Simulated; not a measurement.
# AuHo, PBE: a self-consistent calculation at fixed positions

Program: an electronic-structure code (development build), plane waves with its own PAW datasets. The cell is a known structure type with other elements put in, then strained and with its atoms displaced. It was generated, and needn't be a real material.

## Input

Lengths are in Å, energies in eV and positions fractional. Keys for the starting density, mixing and convergence are left out.

```yaml
crystal:
  lattice:
    - [3.551565, 0.002003, 0.001008]
    - [0.002003, 3.514352, 0.026667]
    - [0.001008, 0.026667, 3.520931]
  atoms:
    - { symbol: Au, position: [0.007465, 0.975379, 0.933352] }
    - { symbol: Ho, position: [0.528147, 0.527392, 0.586726] }
kpoints:
  mp_grid: { grid: [5, 5, 5], shift: [0.5, 0.0, 0.5] }
magnetization:
  spin_polarized: false
scf:
  occupations: { method: fermi_dirac }
  lower_state_search: "off"
hamiltonian:
  pseudopotentials: { kind: paw }
  xc: pbe
basis:
  ecutwfc: 420
```

## Result

- Free energy: -24467.3821 eV per cell, -12233.6910 eV per atom (its zero depends on the PAW datasets)
- Energy extrapolated to zero smearing: -24467.0485 eV per cell
- Valence electrons: 40
- k-points at the start of the run: 63
- Spin: not polarised

Electrons near each atom are the smooth valence density's integral over a sphere (radii in Å: Au 1.40, Ho 1.40). The spheres may overlap, only waves up to 11 Å⁻¹ are summed, and the values aren't ionic charges.

| Atom | Electrons |
|---|---|
| Au 1 | 18.00 |
| Ho 2 | 19.14 |

Long-wave Fourier components of the smooth valence density, as its integral over the cell times exp(-iG·r), in electrons:

| h k l | d, Å | Re | Im |
|---|---|---|---|
| 1 0 0 | 3.552 | -1.46 | 2.03 |
| 0 0 1 | 3.521 | -0.71 | 13.2 |
| 0 1 0 | 3.514 | -1.64 | 4.63 |
| 0 1 1 | 2.506 | 17.0 | -2.51 |
| 1 0 1 | 2.501 | 17.9 | -4.29 |
| 1 0 -1 | 2.500 | 19.7 | -0.09 |
| 1 1 0 | 2.499 | 20.7 | -2.99 |
| 1 -1 0 | 2.497 | 21.3 | -1.99 |
| 0 1 -1 | 2.469 | 20.1 | 1.78 |
| 1 1 1 | 2.049 | 0.13 | 11.3 |
| 1 -1 -1 | 2.046 | -2.48 | -9.22 |
| 1 1 -1 | 2.027 | -2.66 | -4.06 |
| 1 -1 1 | 2.027 | -1.26 | 6.57 |
| 2 0 0 | 1.776 | 13.1 | -3.29 |

This state isn't known to be the ground state.
